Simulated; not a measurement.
# YB2Rh3, r2SCAN: a self-consistent calculation at fixed positions

Program: an electronic-structure code (development build), plane waves with its own PAW datasets. The cell is a known structure type with other elements put in, at an estimated volume. It was generated, and needn't be a real material.

## Input

Lengths are in Å, energies in eV and positions fractional. Keys for the starting density, mixing and convergence are left out.

```yaml
crystal:
  lattice:
    - [5.485983, 0.0, 0.0]
    - [-2.742992, 4.751005, 0.0]
    - [0.0, 0.0, 3.030753]
  atoms:
    - { symbol: "Y", position: [0.0, 0.0, 0.0] }
    - { symbol: B, position: [0.3333, 0.6667, 0.0] }
    - { symbol: B, position: [0.6666, 0.3333, 0.0] }
    - { symbol: Rh, position: [0.5, 0.0, 0.5] }
    - { symbol: Rh, position: [0.5, 0.5, 0.5] }
    - { symbol: Rh, position: [0.0, 0.5, 0.5] }
kpoints:
  mp_grid: { grid: [4, 4, 6], shift: [0.0, 0.0, 0.5] }
magnetization:
  spin_polarized: false
scf:
  occupations: { method: cold, width: 0.0152 }
  lower_state_search: "off"
hamiltonian:
  pseudopotentials: { kind: paw }
  xc: r2scan
basis:
  ecutwfc: 500
```

## Result

- Free energy: -23423.2498 eV per cell, -3903.8750 eV per atom (its zero depends on the PAW datasets)
- Energy extrapolated to zero smearing: -23423.2497 eV per cell
- Valence electrons: 68
- k-points at the start of the run: 21
- Spin: not polarised

Electrons near each atom are the smooth valence density's integral over a sphere (radii in Å: Y 1.40, B 1.15, Rh 1.40). The spheres may overlap, only waves up to 11 Å⁻¹ are summed, and the values aren't ionic charges.

| Atom | Electrons |
|---|---|
| Y 1 | 8.90 |
| B 2 | 3.04 |
| B 3 | 3.04 |
| Rh 4 | 16.67 |
| Rh 5 | 16.67 |
| Rh 6 | 16.67 |

Long-wave Fourier components of the smooth valence density, as its integral over the cell times exp(-iG·r), in electrons:

| h k l | d, Å | Re | Im |
|---|---|---|---|
| 0 1 0 | 4.751 | -8.36 | 0.00 |
| 1 0 0 | 4.751 | -8.36 | 0.00 |
| 1 -1 0 | 4.751 | -8.36 | 0.00 |
| 0 0 1 | 3.031 | -24.4 | 0.00 |
| 1 1 0 | 2.743 | -3.10 | 0.00 |
| 1 -2 0 | 2.743 | -3.10 | 0.00 |
| 2 -1 0 | 2.743 | -3.10 | 0.00 |
| 0 1 1 | 2.555 | 12.4 | 0.00 |
| 0 1 -1 | 2.555 | 12.4 | 0.00 |
| 1 0 1 | 2.555 | 12.4 | 0.00 |
| 1 0 -1 | 2.555 | 12.4 | 0.00 |
| 1 -1 1 | 2.555 | 12.4 | 0.00 |
| 1 -1 -1 | 2.555 | 12.4 | 0.00 |
| 0 2 0 | 2.376 | 28.2 | 0.00 |

This state isn't known to be the ground state.
